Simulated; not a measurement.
# O6Cr2, PBE with spin-orbit coupling: a self-consistent calculation at fixed positions

Program: an electronic-structure code (development build), plane waves with its own PAW datasets. The cell is strained, with displaced atoms. It was generated, and needn't be a real material.

## Input

Lengths are in Å, energies in eV and positions fractional. Keys for the starting density, mixing and convergence are left out.

```yaml
crystal:
  lattice:
    - [2.40267397, 4.37685265, -0.03574333]
    - [2.47748679, -4.4187223, 0.01770731]
    - [0.02162891, 0.0358732, -5.9499334]
  atoms:
    - { symbol: O, position: [0.12164836, 0.42803279, 0.74850801] }
    - { symbol: O, position: [0.47414787, 0.14575253, 0.25206343] }
    - { symbol: Cr, position: [0.90421458, 0.11951999, 0.74947505] }
    - { symbol: Cr, position: [0.08766091, 0.87586275, 0.23754529] }
    - { symbol: O, position: [0.88281883, 0.9289354, 0.99842633] }
    - { symbol: O, position: [0.85853681, 0.86423579, 0.4924131] }
    - { symbol: O, position: [0.66402566, 0.21338312, 0.74941084] }
    - { symbol: O, position: [0.19174694, 0.63780935, 0.27522028] }
kpoints:
  mp_grid: { grid: [4, 4, 3], shift: [0.0, 0.5, 0.5] }
magnetization:
  noncollinear: true
  spin_orbit: true
scf:
  occupations: { method: fermi_dirac }
hamiltonian:
  pseudopotentials: { kind: paw_fr }
  xc: pbe
basis:
  ecutwfc: 420
```

## Result

- Free energy: -10153.5288 eV per cell, -1269.1911 eV per atom (its zero depends on the PAW datasets)
- Energy extrapolated to zero smearing: -10153.5280 eV per cell
- Valence electrons: 64
- k-points at the start of the run: 24
- Spin: spinor wavefunctions, with every site's spin moment under 0.01 μB

Electrons near each atom are the smooth valence density's integral over a sphere (radii in Å: O 0.95, Cr 1.40). The spheres may overlap, only waves up to 11 Å⁻¹ are summed, and the values aren't ionic charges.

| Atom | Electrons |
|---|---|
| O 1 | 6.26 |
| O 2 | 5.52 |
| Cr 3 | 17.87 |
| Cr 4 | 15.66 |
| O 5 | 5.69 |
| O 6 | 5.57 |
| O 7 | 5.81 |
| O 8 | 5.66 |

Long-wave Fourier components of the smooth valence density, as its integral over the cell times exp(-iG·r), in electrons:

| h k l | d, Å | Re | Im |
|---|---|---|---|
| 0 0 1 | 5.949 | -0.14 | -0.16 |
| 1 -1 0 | 4.397 | 1.16 | 2.17 |
| 0 1 0 | 4.298 | 20.3 | -1.08 |
| 1 0 0 | 4.236 | 23.1 | 3.28 |
| 1 -1 1 | 3.557 | -24.4 | 0.36 |
| 1 -1 -1 | 3.516 | 25.9 | 0.15 |
| 0 1 1 | 3.485 | 22.7 | -4.45 |
| 0 1 -1 | 3.483 | -18.2 | 1.43 |
| 1 0 1 | 3.471 | -15.8 | 3.48 |
| 1 0 -1 | 3.431 | 17.5 | -3.85 |
| 0 0 2 | 2.975 | -26.6 | 0.44 |
| 1 -2 0 | 2.532 | 2.83 | -12.6 |
| 2 -1 0 | 2.494 | 4.18 | 14.5 |
| 1 -1 2 | 2.478 | 12.7 | -0.15 |

This state isn't known to be the ground state.
